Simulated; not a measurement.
# Pb2Ni2O6, r2SCAN: a self-consistent calculation at fixed positions

Program: an electronic-structure code (development build), plane waves with its own PAW datasets. The cell is a known structure type with other elements put in, at an estimated volume. It was generated, and needn't be a real material.

## Input

Lengths are in Å, energies in eV and positions fractional. Keys for the starting density, mixing and convergence are left out.

```yaml
crystal:
  lattice:
    - [3.84340953, 3.84340953, 0.0]
    - [0.0, 3.84340953, 3.87476021]
    - [3.84340953, 0.0, 3.87476021]
  atoms:
    - { symbol: Pb, position: [0.0, 0.0, 0.0] }
    - { symbol: Pb, position: [0.5, 0.5, 0.5] }
    - { symbol: Ni, position: [0.239, 0.261, 0.261], spin: 2.0 }
    - { symbol: Ni, position: [0.739, 0.761, 0.761], spin: 2.0 }
    - { symbol: O, position: [0.0105, 0.4895, 0.4895] }
    - { symbol: O, position: [0.5105, 0.9895, 0.9895] }
    - { symbol: O, position: [0.006, 0.994, 0.494] }
    - { symbol: O, position: [0.506, 0.494, 0.994] }
    - { symbol: O, position: [0.006, 0.494, 0.994] }
    - { symbol: O, position: [0.506, 0.994, 0.494] }
kpoints:
  mp_grid: { grid: [4, 4, 4], shift: [0.0, 0.5, 0.5] }
magnetization:
  spin_polarized: true
scf:
  occupations: { method: fermi_dirac }
hamiltonian:
  pseudopotentials: { kind: paw }
  xc: r2scan
basis:
  ecutwfc: 500
```

## Result

- Free energy: -38936.7594 eV per cell, -3893.6759 eV per atom (its zero depends on the PAW datasets)
- Energy extrapolated to zero smearing: -38936.6750 eV per cell
- Valence electrons: 100
- k-points at the start of the run: 11
- Spin: collinear
- Total spin moment of the cell: about 1.9 μB

Electrons near each atom are the smooth valence density's integral over a sphere (radii in Å: Pb 1.40, Ni 1.38, O 0.95). The spheres may overlap, only waves up to 11 Å⁻¹ are summed, and the values aren't ionic charges. The spin moments are the program's own, from other spheres that don't overlap.

| Atom | Electrons | Spin moment, μB |
|---|---|---|
| Pb 1 | 11.66 | 0.01 |
| Pb 2 | 11.66 | 0.01 |
| Ni 3 | 18.62 | 0.84 |
| Ni 4 | 18.62 | 0.84 |
| O 5 | 5.67 | 0.02 |
| O 6 | 5.67 | 0.02 |
| O 7 | 5.63 | 0.01 |
| O 8 | 5.63 | 0.01 |
| O 9 | 5.63 | 0.01 |
| O 10 | 5.63 | 0.01 |

Long-wave Fourier components of the smooth valence density, as the integral over the cell of the density times exp(-iG·r), in electrons:

| h k l | d, Å | Re | Im |
|---|---|---|---|
| 0 1 1 | 3.875 | -21.0 | 3.91 |
| 1 0 1 | 3.843 | -21.2 | 0.00 |
| 1 1 0 | 3.843 | -21.2 | 0.00 |
| 1 0 -1 | 2.729 | 30.3 | 4.66 |
| 1 1 2 | 2.729 | 30.3 | -4.66 |
| 1 -1 0 | 2.729 | 30.3 | 4.66 |
| 1 2 1 | 2.729 | 30.3 | -4.66 |
| 0 1 -1 | 2.718 | 30.4 | 0.00 |
| 2 1 1 | 2.718 | 30.4 | 0.00 |
| 0 0 2 | 2.225 | 8.50 | 5.13 |
| 0 2 0 | 2.225 | 8.50 | 5.13 |
| 2 0 0 | 2.225 | 8.50 | -5.13 |
| 2 2 2 | 2.225 | 8.50 | 5.13 |
| 0 2 2 | 1.937 | 44.6 | -2.32 |

This state isn't known to be the ground state.
